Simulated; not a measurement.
# MnKCs2F6, r2SCAN: a self-consistent calculation at fixed positions

Program: an electronic-structure code (development build), plane waves with its own PAW datasets. The cell is a slab in vacuum. It was generated, and needn't be a real material.

## Input

Lengths are in Å, energies in eV and positions fractional. Keys for the starting density, mixing and convergence are left out.

```yaml
crystal:
  lattice:
    - [6.401828, 0.0, 0.0]
    - [-3.233458, -5.567496, 0.0]
    - [0.0, 0.0, 13.030304]
  atoms:
    - { symbol: Mn, position: [0.79647, 0.203904, 0.259378] }
    - { symbol: K, position: [0.419442, 0.53772, 0.042544] }
    - { symbol: Cs, position: [0.440949, 0.539457, 0.357085] }
    - { symbol: Cs, position: [0.123514, 0.868145, 0.151221] }
    - { symbol: F, position: [0.919892, 0.074161, 0.328263] }
    - { symbol: F, position: [0.622064, 0.334876, 0.183074] }
    - { symbol: F, position: [0.925175, 0.503184, 0.338376] }
    - { symbol: F, position: [0.680011, 0.953751, 0.150382] }
    - { symbol: F, position: [0.085016, 0.360962, 0.157362] }
    - { symbol: F, position: [0.49041, 0.055375, 0.328674] }
kpoints:
  mp_grid: { grid: [3, 3, 1], shift: [0.0, 0.5, 0.0] }
magnetization:
  spin_polarized: false
scf:
  occupations: { method: fermi_dirac }
  lower_state_search: "off"
hamiltonian:
  pseudopotentials: { kind: paw }
  xc: r2scan
basis:
  ecutwfc: 500
```

## Result

- Free energy: -21684.4414 eV per cell, -2168.4441 eV per atom (its zero depends on the PAW datasets)
- Energy extrapolated to zero smearing: -21684.2664 eV per cell
- Valence electrons: 84
- k-points at the start of the run: 5
- Spin: not polarised

Electrons near each atom are the smooth valence density's integral over a sphere (radii in Å: Mn 1.40, K 1.40, Cs 1.40, F 0.96). The spheres may overlap, only waves up to 11 Å⁻¹ are summed, and the values aren't ionic charges.

| Atom | Electrons |
|---|---|
| Mn 1 | 15.64 |
| K 2 | 7.83 |
| Cs 3 | 6.67 |
| Cs 4 | 6.67 |
| F 5 | 6.81 |
| F 6 | 6.72 |
| F 7 | 6.70 |
| F 8 | 6.71 |
| F 9 | 6.72 |
| F 10 | 6.71 |

Long-wave Fourier components of the smooth valence density, as its integral over the cell times exp(-iG·r), in electrons:

| h k l | d, Å | Re | Im |
|---|---|---|---|
| 0 0 1 | 13.030 | 7.32 | -66.5 |
| 0 0 2 | 6.515 | -30.5 | -2.66 |
| 0 1 0 | 5.567 | -0.82 | -18.8 |
| 1 -1 0 | 5.564 | -12.8 | 15.7 |
| 1 0 0 | 5.536 | -0.67 | 15.5 |
| 0 1 1 | 5.120 | -22.5 | -1.84 |
| 0 1 -1 | 5.120 | 16.3 | 6.33 |
| 1 -1 1 | 5.117 | 15.7 | 19.6 |
| 1 -1 -1 | 5.117 | -5.86 | -12.0 |
| 1 0 1 | 5.095 | 14.0 | -7.83 |
| 1 0 -1 | 5.095 | -20.8 | -0.82 |
| 0 0 3 | 4.343 | 6.85 | 2.49 |
| 0 1 2 | 4.233 | -8.81 | 18.9 |
| 0 1 -2 | 4.233 | -12.0 | 18.8 |

This state isn't known to be the ground state.
